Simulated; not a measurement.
# Mn2F4, r2SCAN +U: a self-consistent calculation at fixed positions

Program: an electronic-structure code (development build), plane waves with its own PAW datasets. The cell is a known structure type with other elements put in, at an estimated volume. It was generated, and needn't be a real material.

## Input

Lengths are in Å, energies in eV and positions fractional. Keys for the starting density, mixing and convergence are left out.

```yaml
crystal:
  lattice:
    - [4.9251408, 0.0, 0.0]
    - [0.0, 4.9251408, 0.0]
    - [0.0, 0.0, 3.23754956]
  atoms:
    - { symbol: Mn, position: [0.0, 0.0, 0.0], spin: 5.0 }
    - { symbol: Mn, position: [0.5, 0.5, 0.5], spin: -5.0 }
    - { symbol: F, position: [0.304, 0.304, 0.0] }
    - { symbol: F, position: [0.696, 0.696, 0.0] }
    - { symbol: F, position: [0.804, 0.196, 0.5] }
    - { symbol: F, position: [0.196, 0.804, 0.5] }
kpoints:
  mp_grid: { grid: [4, 4, 6], shift: [0.0, 0.0, 0.0] }
magnetization:
  spin_polarized: true
scf:
  occupations: { method: fermi_dirac }
hamiltonian:
  pseudopotentials: { kind: paw }
  xc: r2scan
  hubbard:
    projectors: all-electron-ortho-atomic
    sites: [{ species: Mn, l: d, u_eff: 5.61 }]
basis:
  ecutwfc: 500
```

## Result

- Free energy: -11051.6348 eV per cell, -1841.9391 eV per atom (its zero depends on the PAW datasets)
- Energy extrapolated to zero smearing: -11051.6348 eV per cell
- Valence electrons: 58
- k-points at the start of the run: 28
- Spin: collinear
- Total spin moment of the cell: about 0.0 μB

Electrons near each atom are the smooth valence density's integral over a sphere (radii in Å: Mn 1.40, F 0.96). The spheres may overlap, only waves up to 11 Å⁻¹ are summed, and the values aren't ionic charges. The spin moments are the program's own, from other spheres that don't overlap.

| Atom | Electrons | Spin moment, μB |
|---|---|---|
| Mn 1 | 14.05 | 4.30 |
| Mn 2 | 14.05 | -4.30 |
| F 3 | 6.78 | -0.02 |
| F 4 | 6.78 | -0.02 |
| F 5 | 6.78 | 0.02 |
| F 6 | 6.78 | 0.02 |

Long-wave Fourier components of the smooth valence density, as its integral over the cell times exp(-iG·r), in electrons:

| h k l | d, Å | Re | Im |
|---|---|---|---|
| 1 1 0 | 3.483 | 24.7 | 0.00 |
| 1 -1 0 | 3.483 | 24.7 | 0.00 |
| 0 1 1 | 2.705 | 12.4 | 0.00 |
| 0 1 -1 | 2.705 | 12.4 | 0.00 |
| 1 0 1 | 2.705 | 12.4 | 0.00 |
| 1 0 -1 | 2.705 | 12.4 | 0.00 |
| 0 2 0 | 2.463 | 3.12 | 0.00 |
| 2 0 0 | 2.463 | 3.12 | 0.00 |
| 1 1 1 | 2.371 | -16.9 | 0.00 |
| 1 1 -1 | 2.371 | -16.9 | 0.00 |
| 1 -1 1 | 2.371 | 16.9 | 0.00 |
| 1 -1 -1 | 2.371 | 16.9 | 0.00 |
| 1 2 0 | 2.203 | 10.5 | 0.00 |
| 1 -2 0 | 2.203 | -10.5 | 0.00 |

This state isn't known to be the ground state.
